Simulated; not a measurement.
# IPSr2, a composed functional: a self-consistent calculation at fixed positions

Program: an electronic-structure code (development build), plane waves with its own PAW datasets. The cell is a known structure type with other elements put in, at an estimated volume. It was generated, and needn't be a real material.

## Input

Lengths are in Å, energies in eV and positions fractional. Keys for the starting density, mixing and convergence are left out.

```yaml
crystal:
  lattice:
    - [2.21249, 3.832142, 0.0]
    - [-2.21249, 3.832142, 0.0]
    - [0.0, -2.554762, 7.673951]
  atoms:
    - { symbol: I, position: [0.0, 0.0, 0.0] }
    - { symbol: P, position: [0.5, 0.5, 0.5] }
    - { symbol: Sr, position: [0.23266, 0.23266, 0.69798] }
    - { symbol: Sr, position: [0.76734, 0.76734, 0.30202] }
kpoints:
  mp_grid: { grid: [5, 5, 3], shift: [0.5, 0.5, 0.0] }
magnetization:
  spin_polarized: false
scf:
  occupations: { method: fermi_dirac }
  lower_state_search: "off"
hamiltonian:
  pseudopotentials: { kind: paw }
  xc: { exchange: r2scan, correlation: pbe }
basis:
  ecutwfc: 500
```

## Result

- Free energy: -15403.2282 eV per cell, -3850.8071 eV per atom (its zero depends on the PAW datasets)
- Energy extrapolated to zero smearing: -15403.2282 eV per cell
- Valence electrons: 42
- k-points at the start of the run: 24
- Spin: not polarised

Electrons near each atom are the smooth valence density's integral over a sphere (radii in Å: I 1.40, P 1.39, Sr 1.40). The spheres may overlap, only waves up to 11 Å⁻¹ are summed, and the values aren't ionic charges.

| Atom | Electrons |
|---|---|
| I 1 | 15.18 |
| P 2 | 4.59 |
| Sr 3 | 8.05 |
| Sr 4 | 8.05 |

Long-wave Fourier components of the smooth valence density, as its integral over the cell times exp(-iG·r), in electrons:

| h k l | d, Å | Re | Im |
|---|---|---|---|
| 0 0 1 | 7.674 | 5.40 | 0.00 |
| 0 0 2 | 3.837 | 5.74 | 0.00 |
| 1 0 0 | 3.780 | 10.4 | 0.00 |
| 0 1 0 | 3.780 | 10.4 | 0.00 |
| 1 1 -1 | 3.780 | 10.4 | 0.00 |
| 1 0 -1 | 3.636 | 3.46 | 0.00 |
| 0 1 -1 | 3.636 | 3.46 | 0.00 |
| 1 1 0 | 3.636 | 3.46 | 0.00 |
| 1 0 1 | 3.190 | 21.8 | 0.00 |
| 1 1 -2 | 3.190 | 21.8 | 0.00 |
| 0 1 1 | 3.190 | 21.8 | 0.00 |
| 0 1 -2 | 2.946 | 12.9 | 0.00 |
| 1 0 -2 | 2.946 | 12.9 | 0.00 |
| 1 1 1 | 2.946 | 12.9 | 0.00 |

This state isn't known to be the ground state.
